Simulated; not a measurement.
# CuZn, r2SCAN +U: a self-consistent calculation at fixed positions

Program: an electronic-structure code (development build), plane waves with its own PAW datasets. The cell matches entry 9008814 of the Crystallography Open Database, at 1.016 times its volume per atom.

## Input

Lengths are in Å, energies in eV and positions fractional. Keys for the starting density, mixing and convergence are left out.

```yaml
crystal:
  lattice:
    - [2.960687, 0.0, 0.0]
    - [0.0, 2.960687, 0.0]
    - [0.0, 0.0, 2.960687]
  atoms:
    - { symbol: Cu, position: [0.0, 0.0, 0.0] }
    - { symbol: Zn, position: [0.5, 0.5, 0.5] }
kpoints:
  mp_grid: { grid: [6, 6, 6], shift: [0.5, 0.5, 0.5] }
magnetization:
  spin_polarized: false
scf:
  occupations: { method: fermi_dirac }
  lower_state_search: "off"
hamiltonian:
  pseudopotentials: { kind: paw }
  xc: r2scan
  hubbard:
    projectors: all-electron-ortho-atomic
    sites: [{ species: Cu, l: d, u_eff: 4.84 }]
basis:
  ecutwfc: 500
```

## Result

- Free energy: -9956.8478 eV per cell, -4978.4239 eV per atom (its zero depends on the PAW datasets)
- Energy extrapolated to zero smearing: -9956.8428 eV per cell
- Valence electrons: 31
- k-points at the start of the run: 10
- Spin: not polarised

Electrons near each atom are the smooth valence density's integral over a sphere (radii in Å: Cu 1.40, Zn 1.40). The spheres may overlap, only waves up to 11 Å⁻¹ are summed, and the values aren't ionic charges.

| Atom | Electrons |
|---|---|
| Cu 1 | 18.83 |
| Zn 2 | 11.62 |

Eigenvalues of the Hubbard occupation matrices (for one spin):

- Cu 1 3d: 0.99 0.99 0.99 0.99 0.99

Long-wave Fourier components of the smooth valence density, as its integral over the cell times exp(-iG·r), in electrons:

| h k l | d, Å | Re | Im |
|---|---|---|---|
| 0 0 1 | 2.961 | 6.16 | 0.00 |
| 0 1 0 | 2.961 | 6.16 | 0.00 |
| 1 0 0 | 2.961 | 6.16 | 0.00 |
| 0 1 1 | 2.094 | 18.4 | 0.00 |
| 0 1 -1 | 2.094 | 18.4 | 0.00 |
| 1 0 1 | 2.094 | 18.4 | 0.00 |
| 1 0 -1 | 2.094 | 18.4 | 0.00 |
| 1 1 0 | 2.094 | 18.4 | 0.00 |
| 1 -1 0 | 2.094 | 18.4 | 0.00 |
| 1 1 1 | 1.709 | 4.39 | 0.00 |
| 1 1 -1 | 1.709 | 4.39 | 0.00 |
| 1 -1 1 | 1.709 | 4.39 | 0.00 |
| 1 -1 -1 | 1.709 | 4.39 | 0.00 |
| 0 0 2 | 1.480 | 13.3 | 0.00 |

This state isn't known to be the ground state.
